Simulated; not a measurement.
# F6AuO2, a composed functional: a self-consistent calculation at fixed positions

Program: an electronic-structure code (development build), plane waves with its own PAW datasets. The cell is a crystal's, with a point defect. It was generated, and needn't be a real material.

## Input

Lengths are in Å, energies in eV and positions fractional. Keys for the starting density, mixing and convergence are left out.

```yaml
crystal:
  lattice:
    - [4.991033, -0.204491, -0.059056]
    - [-1.250057, 5.007699, -0.163141]
    - [-0.077457, -1.216986, 5.05835]
  atoms:
    - { symbol: F, position: [0.08101, 0.76286, 0.680666] }
    - { symbol: F, position: [0.909626, 0.231283, 0.320454] }
    - { symbol: F, position: [0.315992, 0.950973, 0.204537] }
    - { symbol: F, position: [0.693263, 0.046575, 0.799699] }
    - { symbol: Au, position: [0.002578, 0.004912, 0.004617] }
    - { symbol: F, position: [0.536132, 0.420323, 0.554317] }
    - { symbol: O, position: [0.461313, 0.568198, 0.440449] }
    - { symbol: O, position: [0.227932, 0.320588, 0.913488] }
    - { symbol: F, position: [0.769407, 0.676971, 0.086868] }
kpoints:
  mp_grid: { grid: [2, 2, 2], shift: [0, 0, 0] }
magnetization:
  spin_polarized: false
scf:
  occupations: { method: fermi_dirac }
hamiltonian:
  pseudopotentials: { kind: paw }
  xc: { preset: r2scan0, exx: 0.166 }
basis:
  ecutwfc: 500
```

## Result

The hybrid ran on the mesh above. Its free energy and density were then corrected to a 4×4×4 mesh, by adding the change that an r2SCAN run showed between the two meshes.

- Free energy: -19130.8616 eV per cell, -2125.6513 eV per atom (its zero depends on the PAW datasets)
- Valence electrons: 73
- k-points at the start of the run: 8
- Spin: not polarised

Electrons near each atom are the smooth valence density's integral over a sphere (radii in Å: F 0.96, Au 1.40, O 0.95). The spheres may overlap, only waves up to 11 Å⁻¹ are summed, and the values aren't ionic charges.

| Atom | Electrons |
|---|---|
| F 1 | 6.66 |
| F 2 | 6.68 |
| F 3 | 6.64 |
| F 4 | 6.65 |
| Au 5 | 18.54 |
| F 6 | 6.97 |
| O 7 | 5.80 |
| O 8 | 5.33 |
| F 9 | 6.68 |

Long-wave Fourier components of the smooth valence density, as its integral over the cell times exp(-iG·r), in electrons:

| h k l | d, Å | Re | Im |
|---|---|---|---|
| 0 0 1 | 5.010 | 13.0 | -0.90 |
| 1 0 0 | 4.772 | 11.7 | 1.54 |
| 0 1 0 | 4.772 | 13.4 | -0.14 |
| 0 1 -1 | 4.042 | 22.1 | 1.62 |
| 1 -1 0 | 4.019 | 18.0 | -1.11 |
| 1 0 -1 | 3.632 | 18.1 | 0.74 |
| 1 -1 1 | 3.388 | 12.8 | 0.29 |
| 1 0 1 | 3.302 | 16.3 | 0.50 |
| 0 1 1 | 3.067 | 17.5 | 0.77 |
| 1 1 0 | 2.965 | 16.3 | -0.11 |
| 1 -1 -1 | 2.932 | 11.0 | 0.93 |
| 1 1 -1 | 2.850 | 12.1 | -1.91 |
| 0 1 -2 | 2.514 | -19.5 | -1.27 |
| 0 0 2 | 2.505 | 5.56 | -1.61 |

This state isn't known to be the ground state.
